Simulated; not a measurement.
# Ge4N4O2, a composed functional: a self-consistent calculation at fixed positions

Program: an electronic-structure code (development build), plane waves with its own PAW datasets. The cell is strained, with displaced atoms. It was generated, and needn't be a real material.

## Input

Lengths are in Å, energies in eV and positions fractional. Keys for the starting density, mixing and convergence are left out.

```yaml
crystal:
  lattice:
    - [4.62008, 2.882434, -0.112385]
    - [4.594795, -2.841479, -0.012815]
    - [0.0686, 0.088369, -5.254494]
  atoms:
    - { symbol: Ge, position: [0.353199, 0.016669, 0.703045] }
    - { symbol: Ge, position: [0.678133, 0.000949, 0.183399] }
    - { symbol: Ge, position: [0.968511, 0.68808, 0.670375] }
    - { symbol: Ge, position: [0.01164, 0.316685, 0.132494] }
    - { symbol: "N", position: [0.329596, 0.041714, 0.328123] }
    - { symbol: "N", position: [0.675055, 0.947033, 0.856969] }
    - { symbol: "N", position: [0.897919, 0.656836, 0.311092] }
    - { symbol: "N", position: [0.046006, 0.345997, 0.862023] }
    - { symbol: O, position: [0.257496, 0.696351, 0.769686] }
    - { symbol: O, position: [0.719791, 0.236275, 0.26491] }
kpoints:
  mp_grid: { grid: [4, 4, 4], shift: [0.5, 0.5, 0.0] }
magnetization:
  spin_polarized: false
scf:
  occupations: { method: gaussian, width: 0.0213 }
  lower_state_search: "off"
hamiltonian:
  pseudopotentials: { kind: paw }
  xc: { exchange: pbe, correlation: pbe }
basis:
  ecutwfc: 420
```

## Result

- Free energy: -19843.5418 eV per cell, -1984.3542 eV per atom (its zero depends on the PAW datasets)
- Energy extrapolated to zero smearing: -19843.5418 eV per cell
- Valence electrons: 88
- k-points at the start of the run: 32
- Spin: not polarised

Electrons near each atom are the smooth valence density's integral over a sphere (radii in Å: Ge 1.40, N 1.02, O 0.95). The spheres may overlap, only waves up to 11 Å⁻¹ are summed, and the values aren't ionic charges.

| Atom | Electrons |
|---|---|
| Ge 1 | 13.49 |
| Ge 2 | 15.93 |
| Ge 3 | 14.22 |
| Ge 4 | 15.00 |
| N 5 | 4.85 |
| N 6 | 5.21 |
| N 7 | 5.00 |
| N 8 | 5.55 |
| O 9 | 5.72 |
| O 10 | 6.09 |

Long-wave Fourier components of the smooth valence density, as the integral over the cell of the density times exp(-iG·r), in electrons:

| h k l | d, Å | Re | Im |
|---|---|---|---|
| 0 0 1 | 5.251 | 5.69 | 0.78 |
| 1 0 0 | 4.878 | 13.2 | 3.96 |
| 0 1 0 | 4.843 | 16.0 | -1.06 |
| 1 1 0 | 4.606 | -27.6 | 3.03 |
| 1 0 1 | 3.653 | 24.4 | 6.25 |
| 0 1 -1 | 3.587 | 20.1 | -9.58 |
| 0 1 1 | 3.534 | -20.2 | -13.7 |
| 1 1 1 | 3.509 | -1.39 | -6.07 |
| 1 0 -1 | 3.500 | -17.6 | 5.35 |
| 1 1 -1 | 3.418 | -1.16 | -0.36 |
| 1 -1 0 | 2.861 | -24.4 | 1.26 |
| 2 1 0 | 2.715 | -27.2 | -1.94 |
| 1 2 0 | 2.696 | -27.2 | 1.20 |
| 0 0 2 | 2.625 | -32.1 | -14.9 |

This state isn't known to be the ground state.
